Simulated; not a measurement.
# W, B3LYP: a self-consistent calculation at fixed positions

Program: an electronic-structure code (development build), plane waves with its own PAW datasets. The system is an isolated atom, molecule or cluster in a periodic box.

## Input

Lengths are in Å, energies in eV and positions fractional. Keys for the starting density, mixing and convergence are left out.

```yaml
crystal:
  lattice:
    - [11.077448, 0.0, 0.0]
    - [0.0, 11.049082, 0.0]
    - [0.0, 0.0, 10.834805]
  atoms:
    - { symbol: W, position: [0.5, 0.5, 0.5], spin: 4.0 }
kpoints:
  mp_grid: { grid: [1, 1, 1], shift: [0, 0, 0] }
magnetization:
  spin_polarized: true
scf:
  occupations: { method: fermi_dirac, width: 0.0753 }
hamiltonian:
  pseudopotentials: { kind: paw }
  xc: b3lyp
basis:
  ecutwfc: 420
```

## Result

- Free energy: -10389.8661 eV per cell, -10389.8661 eV per atom (its zero depends on the PAW datasets)
- Energy extrapolated to zero smearing: -10389.8661 eV per cell
- Valence electrons: 14
- k-points at the start of the run: 1
- Spin: collinear
- Total spin moment of the cell: about 6.0 μB

Electrons near each atom are the smooth valence density's integral over a sphere (radii in Å: W 1.40). The spheres may overlap, only waves up to 11 Å⁻¹ are summed, and the values aren't ionic charges. The spin moments are the program's own, from other spheres that don't overlap.

| Atom | Electrons | Spin moment, μB |
|---|---|---|
| W 1 | 12.06 | 6.00 |

Long-wave Fourier components of the smooth valence density, as its integral over the cell times exp(-iG·r), in electrons:

| h k l | d, Å | Re | Im |
|---|---|---|---|
| 1 0 0 | 11.077 | -13.2 | 0.00 |
| 0 1 0 | 11.049 | -13.2 | 0.00 |
| 0 0 1 | 10.835 | -13.2 | 0.00 |
| 1 1 0 | 7.823 | 12.5 | 0.00 |
| 1 -1 0 | 7.823 | 12.5 | 0.00 |
| 1 0 1 | 7.746 | 12.5 | 0.00 |
| 1 0 -1 | 7.746 | 12.5 | 0.00 |
| 0 1 1 | 7.736 | 12.5 | 0.00 |
| 0 1 -1 | 7.736 | 12.5 | 0.00 |
| 1 1 1 | 6.343 | -11.9 | 0.00 |
| 1 1 -1 | 6.343 | -11.9 | 0.00 |
| 1 -1 1 | 6.343 | -11.9 | 0.00 |
| 1 -1 -1 | 6.343 | -11.9 | 0.00 |
| 2 0 0 | 5.539 | 11.3 | 0.00 |

This state isn't known to be the ground state.
